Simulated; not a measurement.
# Bi4S4Br4, RPBE: a self-consistent calculation at fixed positions

Program: an electronic-structure code (development build), plane waves with its own PAW datasets. The cell matches entry 1535795 of the Crystallography Open Database, at 0.988 times its volume per atom.

## Input

Lengths are in Å, energies in eV and positions fractional. Keys for the starting density, mixing and convergence are left out.

```yaml
crystal:
  lattice:
    - [7.9877, 0.0, 0.0]
    - [0.0, 9.660934, 0.0]
    - [0.0, 0.0, 3.99385]
  atoms:
    - { symbol: Bi, position: [0.138, 0.135, 0.25] }
    - { symbol: Bi, position: [0.862, 0.865, 0.75] }
    - { symbol: Bi, position: [0.638, 0.365, 0.25] }
    - { symbol: Bi, position: [0.362, 0.635, 0.75] }
    - { symbol: S, position: [0.8, 0.04, 0.25] }
    - { symbol: S, position: [0.2, 0.96, 0.75] }
    - { symbol: S, position: [0.3, 0.46, 0.25] }
    - { symbol: S, position: [0.7, 0.54, 0.75] }
    - { symbol: Br, position: [0.48, 0.82, 0.25] }
    - { symbol: Br, position: [0.52, 0.18, 0.75] }
    - { symbol: Br, position: [0.98, 0.68, 0.25] }
    - { symbol: Br, position: [0.02, 0.32, 0.75] }
kpoints:
  mp_grid: { grid: [3, 2, 5], shift: [0.0, 0.0, 0.0] }
magnetization:
  spin_polarized: false
scf:
  occupations: { method: cold, width: 0.2499 }
  lower_state_search: "off"
hamiltonian:
  pseudopotentials: { kind: paw }
  xc: rpbe
basis:
  ecutwfc: 420
```

## Result

- Free energy: -64432.2807 eV per cell, -5369.3567 eV per atom (its zero depends on the PAW datasets)
- Energy extrapolated to zero smearing: -64432.2807 eV per cell
- Valence electrons: 112
- k-points at the start of the run: 12
- Spin: not polarised

Electrons near each atom are the smooth valence density's integral over a sphere (radii in Å: Bi 1.40, S 1.32, Br 1.40). The spheres may overlap, only waves up to 11 Å⁻¹ are summed, and the values aren't ionic charges.

| Atom | Electrons |
|---|---|
| Bi 1 | 12.66 |
| Bi 2 | 12.66 |
| Bi 3 | 12.66 |
| Bi 4 | 12.66 |
| S 5 | 5.29 |
| S 6 | 5.29 |
| S 7 | 5.29 |
| S 8 | 5.29 |
| Br 9 | 6.12 |
| Br 10 | 6.12 |
| Br 11 | 6.12 |
| Br 12 | 6.12 |

Long-wave Fourier components of the smooth valence density, as its integral over the cell times exp(-iG·r), in electrons:

| h k l | d, Å | Re | Im |
|---|---|---|---|
| 1 1 0 | 6.156 | 17.6 | 0.00 |
| 1 -1 0 | 6.156 | 17.6 | 0.00 |
| 0 2 0 | 4.830 | -2.93 | 0.00 |
| 1 2 0 | 4.133 | -21.9 | 0.00 |
| 1 -2 0 | 4.133 | 21.9 | 0.00 |
| 2 0 0 | 3.994 | -2.23 | 0.00 |
| 0 1 1 | 3.691 | -17.5 | 0.00 |
| 0 1 -1 | 3.691 | 17.5 | 0.00 |
| 2 1 0 | 3.691 | -29.4 | 0.00 |
| 2 -1 0 | 3.691 | 29.4 | 0.00 |
| 1 1 1 | 3.350 | -6.72 | 0.00 |
| 1 1 -1 | 3.350 | 6.72 | 0.00 |
| 1 -1 1 | 3.350 | -6.72 | 0.00 |
| 1 -1 -1 | 3.350 | 6.72 | 0.00 |

This state isn't known to be the ground state.
